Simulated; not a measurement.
# ThSi2Os2, r2SCAN: a self-consistent calculation at fixed positions

Program: an electronic-structure code (development build), plane waves with its own PAW datasets. The cell is a known structure type with other elements put in, at an estimated volume. It was generated, and needn't be a real material.

## Input

Lengths are in Å, energies in eV and positions fractional. Keys for the starting density, mixing and convergence are left out.

```yaml
crystal:
  lattice:
    - [0.0, 4.19972656, 0.0]
    - [4.19972656, 0.0, 0.0]
    - [2.09986378, 2.09986378, -4.98842283]
  atoms:
    - { symbol: Th, position: [0.0, 0.0, 0.0] }
    - { symbol: Si, position: [0.3697, 0.3697, 0.2606] }
    - { symbol: Si, position: [0.6303, 0.6303, 0.7394] }
    - { symbol: Os, position: [0.75, 0.25, 0.5] }
    - { symbol: Os, position: [0.25, 0.75, 0.5] }
kpoints:
  mp_grid: { grid: [5, 5, 4], shift: [0.5, 0.5, 0.0] }
magnetization:
  spin_polarized: false
scf:
  occupations: { method: gaussian, width: 0.0252 }
  lower_state_search: "off"
hamiltonian:
  pseudopotentials: { kind: paw }
  xc: r2scan
basis:
  ecutwfc: 500
```

## Result

- Free energy: -37322.0215 eV per cell, -7464.4043 eV per atom (its zero depends on the PAW datasets)
- Energy extrapolated to zero smearing: -37322.0205 eV per cell
- Valence electrons: 52
- k-points at the start of the run: 33
- Spin: not polarised

Electrons near each atom are the smooth valence density's integral over a sphere (radii in Å: Th 1.40, Si 1.40, Os 1.40). The spheres may overlap, only waves up to 11 Å⁻¹ are summed, and the values aren't ionic charges.

| Atom | Electrons |
|---|---|
| Th 1 | 8.50 |
| Si 2 | 4.03 |
| Si 3 | 4.03 |
| Os 4 | 15.16 |
| Os 5 | 15.16 |

Long-wave Fourier components of the smooth valence density, as its integral over the cell times exp(-iG·r), in electrons:

| h k l | d, Å | Re | Im |
|---|---|---|---|
| 0 0 1 | 4.988 | -18.6 | 0.00 |
| 0 1 0 | 3.871 | 3.25 | 0.00 |
| 0 1 1 | 3.871 | 3.25 | 0.00 |
| 1 0 0 | 3.871 | 3.25 | 0.00 |
| 1 0 1 | 3.871 | 3.25 | 0.00 |
| 1 -1 0 | 2.970 | -12.3 | 0.00 |
| 1 1 1 | 2.970 | -12.3 | 0.00 |
| 0 1 2 | 2.607 | 3.73 | 0.00 |
| 1 0 2 | 2.607 | 3.73 | 0.00 |
| 0 1 -1 | 2.607 | 3.74 | 0.00 |
| 1 0 -1 | 2.607 | 3.74 | 0.00 |
| 1 1 0 | 2.552 | 17.5 | 0.00 |
| 1 -1 1 | 2.552 | 17.5 | 0.00 |
| 1 -1 -1 | 2.552 | 17.5 | 0.00 |

This state isn't known to be the ground state.
